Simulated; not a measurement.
# InHg, HSE06: a self-consistent calculation at fixed positions

Program: an electronic-structure code (development build), plane waves with its own PAW datasets. The cell is a known structure type with other elements put in, then strained and with its atoms displaced. It was generated, and needn't be a real material.

## Input

Lengths are in Å, energies in eV and positions fractional. Keys for the starting density, mixing and convergence are left out.

```yaml
crystal:
  lattice:
    - [-0.018636, 2.88076, 2.89047]
    - [2.867664, -0.006003, 2.877836]
    - [2.860216, 2.860679, 0.001445]
  atoms:
    - { symbol: In, position: [0.026675, 0.990629, 0.003316] }
    - { symbol: Hg, position: [0.514376, 0.503154, 0.490127] }
kpoints:
  mp_grid: { grid: [3, 3, 3], shift: [0, 0, 0] }
magnetization:
  spin_polarized: false
scf:
  occupations: { method: fermi_dirac, width: 0.0307 }
hamiltonian:
  pseudopotentials: { kind: paw }
  xc: hse06
basis:
  ecutwfc: 420
```

## Result

The hybrid ran on the mesh above. Its free energy and density were then corrected to a 5×5×5 mesh, by adding the change that a PBE run showed between the two meshes.

- Free energy: -19418.2262 eV per cell, -9709.1131 eV per atom (its zero depends on the PAW datasets)
- Valence electrons: 33
- k-points at the start of the run: 14
- Spin: not polarised

Electrons near each atom are the smooth valence density's integral over a sphere (radii in Å: In 1.40, Hg 1.40). The spheres may overlap, only waves up to 11 Å⁻¹ are summed, and the values aren't ionic charges.

| Atom | Electrons |
|---|---|
| In 1 | 11.45 |
| Hg 2 | 18.72 |

Long-wave Fourier components of the smooth valence density, as its integral over the cell times exp(-iG·r), in electrons:

| h k l | d, Å | Re | Im |
|---|---|---|---|
| 1 0 0 | 3.342 | -5.42 | -0.15 |
| 0 1 0 | 3.322 | -5.35 | 0.75 |
| 1 1 1 | 3.313 | -5.38 | -0.41 |
| 0 0 1 | 3.311 | -5.30 | -1.01 |
| 1 1 0 | 2.883 | 19.2 | -2.11 |
| 1 0 1 | 2.874 | 19.1 | -1.68 |
| 0 1 1 | 2.873 | 19.2 | 0.79 |
| 1 -1 0 | 2.041 | 12.7 | -1.66 |
| 2 1 1 | 2.040 | 12.6 | -2.53 |
| 1 0 -1 | 2.039 | 12.8 | -1.93 |
| 1 2 1 | 2.031 | 12.8 | -0.88 |
| 0 1 -1 | 2.030 | 12.8 | -0.27 |
| 1 1 2 | 2.023 | 12.7 | -0.61 |
| 2 1 0 | 1.743 | -2.24 | 0.15 |

This state isn't known to be the ground state.
